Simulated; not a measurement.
# Sr2CuO2Cl2, PBE: a self-consistent calculation at fixed positions

Program: an electronic-structure code (development build), plane waves with its own PAW datasets. The cell is strained, with displaced atoms. It was generated, and needn't be a real material.

## Input

Lengths are in Å, energies in eV and positions fractional. Keys for the starting density, mixing and convergence are left out.

```yaml
crystal:
  lattice:
    - [0.023967, 3.968619, -0.005651]
    - [3.935881, 0.023967, -0.000421]
    - [1.980751, 2.007394, -7.780137]
  atoms:
    - { symbol: Sr, position: [0.414409, 0.367015, 0.214285] }
    - { symbol: Sr, position: [0.562671, 0.613328, 0.795497] }
    - { symbol: Cu, position: [0.994912, 0.999047, 0.001778] }
    - { symbol: O, position: [0.499995, 0.040298, 0.979713] }
    - { symbol: O, position: [0.009142, 0.509497, 0.998232] }
    - { symbol: Cl, position: [0.15803, 0.201499, 0.6476] }
    - { symbol: Cl, position: [0.826365, 0.79983, 0.384153] }
kpoints:
  mp_grid: { grid: [5, 5, 3], shift: [0.5, 0.0, 0.5] }
magnetization:
  spin_polarized: false
scf:
  occupations: { method: fermi_dirac, width: 0.0306 }
  lower_state_search: "off"
hamiltonian:
  pseudopotentials: { kind: paw }
  xc: pbe
basis:
  ecutwfc: 420
```

## Result

- Free energy: -17016.6267 eV per cell, -2430.9467 eV per atom (its zero depends on the PAW datasets)
- Energy extrapolated to zero smearing: -17016.6249 eV per cell
- Valence electrons: 65
- k-points at the start of the run: 38
- Spin: not polarised

Electrons near each atom are the smooth valence density's integral over a sphere (radii in Å: Sr 1.40, Cu 1.40, O 0.95, Cl 1.28). The spheres may overlap, only waves up to 11 Å⁻¹ are summed, and the values aren't ionic charges.

| Atom | Electrons |
|---|---|
| Sr 1 | 8.08 |
| Sr 2 | 8.19 |
| Cu 3 | 18.99 |
| O 4 | 5.68 |
| O 5 | 5.68 |
| Cl 6 | 6.27 |
| Cl 7 | 6.24 |

Long-wave Fourier components of the smooth valence density, as the integral over the cell of the density times exp(-iG·r), in electrons:

| h k l | d, Å | Re | Im |
|---|---|---|---|
| 0 0 1 | 7.777 | 25.5 | 1.39 |
| 0 0 2 | 3.889 | 14.8 | 1.85 |
| 1 0 1 | 3.848 | 10.8 | -1.07 |
| 1 0 0 | 3.843 | 9.92 | -0.30 |
| 0 1 1 | 3.816 | 10.2 | -1.28 |
| 0 1 0 | 3.815 | 10.0 | -1.41 |
| 1 0 2 | 3.156 | 13.6 | -0.18 |
| 1 0 -1 | 3.147 | 9.42 | 0.10 |
| 0 1 2 | 3.135 | 10.2 | 1.39 |
| 0 1 -1 | 3.135 | 12.4 | -1.30 |
| 1 1 1 | 2.812 | 20.4 | 1.91 |
| 1 -1 0 | 2.778 | 19.7 | -0.31 |
| 1 1 2 | 2.646 | 2.93 | 1.33 |
| 1 1 0 | 2.642 | 4.23 | 2.22 |

This state isn't known to be the ground state.
